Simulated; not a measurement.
# Ca2O4H4, r2SCAN: a self-consistent calculation at fixed positions

Program: an electronic-structure code (development build), plane waves with its own PAW datasets. The cell is strained, with displaced atoms. It was generated, and needn't be a real material.

## Input

Lengths are in Å, energies in eV and positions fractional. Keys for the starting density, mixing and convergence are left out.

```yaml
crystal:
  lattice:
    - [0.044745, 6.40579, -0.046595]
    - [-3.657217, -0.025839, 0.004253]
    - [-0.005811, -0.036754, 4.974614]
  atoms:
    - { symbol: Ca, position: [0.99695, 0.998679, 0.004482] }
    - { symbol: Ca, position: [0.500164, 0.502589, 0.998093] }
    - { symbol: O, position: [0.332239, 0.005103, 0.747067] }
    - { symbol: O, position: [0.836386, 0.499844, 0.748658] }
    - { symbol: O, position: [0.167342, 0.497565, 0.257382] }
    - { symbol: O, position: [0.668706, 0.00427, 0.255236] }
    - { symbol: H, position: [0.335738, 0.998162, 0.55146] }
    - { symbol: H, position: [0.829779, 0.497402, 0.549863] }
    - { symbol: H, position: [0.167015, 0.499617, 0.449163] }
    - { symbol: H, position: [0.66569, 0.994749, 0.446866] }
kpoints:
  mp_grid: { grid: [3, 5, 4], shift: [0.0, 0.0, 0.5] }
magnetization:
  spin_polarized: false
scf:
  occupations: { method: fermi_dirac }
  lower_state_search: "off"
hamiltonian:
  pseudopotentials: { kind: paw }
  xc: r2scan
basis:
  ecutwfc: 500
```

## Result

- Free energy: -5990.8039 eV per cell, -599.0804 eV per atom (its zero depends on the PAW datasets)
- Energy extrapolated to zero smearing: -5990.8039 eV per cell
- Valence electrons: 48
- k-points at the start of the run: 30
- Spin: not polarised

Electrons near each atom are the smooth valence density's integral over a sphere (radii in Å: Ca 1.40, O 0.95, H 0.66). The spheres may overlap, only waves up to 11 Å⁻¹ are summed, and the values aren't ionic charges.

| Atom | Electrons |
|---|---|
| Ca 1 | 8.41 |
| Ca 2 | 8.40 |
| O 3 | 5.84 |
| O 4 | 5.83 |
| O 5 | 5.86 |
| O 6 | 5.86 |
| H 7 | 1.03 |
| H 8 | 1.00 |
| H 9 | 1.09 |
| H 10 | 1.09 |

Long-wave Fourier components of the smooth valence density, as the integral over the cell of the density times exp(-iG·r), in electrons:

| h k l | d, Å | Re | Im |
|---|---|---|---|
| 1 0 0 | 6.405 | 0.15 | 0.12 |
| 0 0 1 | 4.974 | 11.9 | -0.13 |
| 1 0 -1 | 3.957 | -0.10 | 0.44 |
| 1 0 1 | 3.901 | 0.10 | 0.05 |
| 0 1 0 | 3.657 | 0.00 | -0.21 |
| 2 0 0 | 3.202 | 1.18 | 0.34 |
| 1 -1 0 | 3.195 | 1.32 | 0.15 |
| 1 1 0 | 3.157 | 1.13 | 0.22 |
| 0 1 1 | 2.949 | -0.02 | -0.08 |
| 0 1 -1 | 2.943 | 0.05 | 0.37 |
| 2 0 -1 | 2.711 | 26.7 | 0.24 |
| 1 -1 -1 | 2.700 | -3.95 | -0.03 |
| 1 -1 1 | 2.677 | 26.5 | -0.10 |
| 2 0 1 | 2.675 | -3.84 | 0.52 |

This state isn't known to be the ground state.
